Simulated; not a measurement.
# Li4C4N4, PBE: a self-consistent calculation at fixed positions

Program: an electronic-structure code (development build), plane waves with its own PAW datasets. The cell is strained, with displaced atoms. It was generated, and needn't be a real material.

## Input

Lengths are in Å, energies in eV and positions fractional. Keys for the starting density, mixing and convergence are left out.

```yaml
crystal:
  lattice:
    - [6.660434, 0.057014, -0.11243]
    - [0.076339, 8.973488, -0.146636]
    - [-0.064319, -0.062652, 3.70757]
  atoms:
    - { symbol: Li, position: [0.469376, 0.374616, 0.252383] }
    - { symbol: Li, position: [0.530024, 0.627104, 0.748462] }
    - { symbol: Li, position: [0.972046, 0.127233, 0.745483] }
    - { symbol: Li, position: [0.026499, 0.872933, 0.250261] }
    - { symbol: C, position: [0.263506, 0.192229, 0.246804] }
    - { symbol: C, position: [0.740648, 0.809352, 0.749405] }
    - { symbol: C, position: [0.759765, 0.309893, 0.744154] }
    - { symbol: C, position: [0.237197, 0.690778, 0.250218] }
    - { symbol: "N", position: [0.143145, 0.096717, 0.244844] }
    - { symbol: "N", position: [0.85981, 0.904632, 0.750556] }
    - { symbol: "N", position: [0.64023, 0.408019, 0.750812] }
    - { symbol: "N", position: [0.354657, 0.597429, 0.252228] }
kpoints:
  mp_grid: { grid: [3, 2, 5], shift: [0.5, 0.0, 0.5] }
magnetization:
  spin_polarized: false
scf:
  occupations: { method: fermi_dirac }
  lower_state_search: "off"
hamiltonian:
  pseudopotentials: { kind: paw }
  xc: pbe
basis:
  ecutwfc: 420
```

## Result

- Free energy: -3361.5660 eV per cell, -280.1305 eV per atom (its zero depends on the PAW datasets)
- Energy extrapolated to zero smearing: -3361.5660 eV per cell
- Valence electrons: 48
- k-points at the start of the run: 16
- Spin: not polarised

Electrons near each atom are the smooth valence density's integral over a sphere (radii in Å: Li 1.40, C 1.06, N 1.02). The spheres may overlap, only waves up to 11 Å⁻¹ are summed, and the values aren't ionic charges.

| Atom | Electrons |
|---|---|
| Li 1 | 2.90 |
| Li 2 | 2.90 |
| Li 3 | 2.89 |
| Li 4 | 2.91 |
| C 5 | 4.44 |
| C 6 | 4.46 |
| C 7 | 4.46 |
| C 8 | 4.64 |
| N 9 | 5.32 |
| N 10 | 5.34 |
| N 11 | 5.34 |
| N 12 | 5.44 |

Long-wave Fourier components of the smooth valence density, as its integral over the cell times exp(-iG·r), in electrons:

| h k l | d, Å | Re | Im |
|---|---|---|---|
| 0 1 0 | 8.969 | -0.11 | 0.12 |
| 1 0 0 | 6.657 | 0.07 | -0.14 |
| 1 1 0 | 5.387 | 15.4 | 0.16 |
| 1 -1 0 | 5.304 | 15.5 | -0.11 |
| 0 2 0 | 4.484 | -3.21 | -0.08 |
| 1 2 0 | 3.748 | -17.3 | 0.27 |
| 0 0 1 | 3.704 | -0.08 | -0.02 |
| 1 -2 0 | 3.692 | 16.9 | 0.22 |
| 0 1 -1 | 3.464 | 0.23 | -0.02 |
| 0 1 1 | 3.385 | 0.17 | -0.03 |
| 2 0 0 | 3.328 | -5.63 | 0.06 |
| 1 0 -1 | 3.284 | 23.0 | -0.16 |
| 1 0 1 | 3.192 | -22.3 | -0.20 |
| 2 1 0 | 3.137 | -4.02 | 0.15 |

This state isn't known to be the ground state.
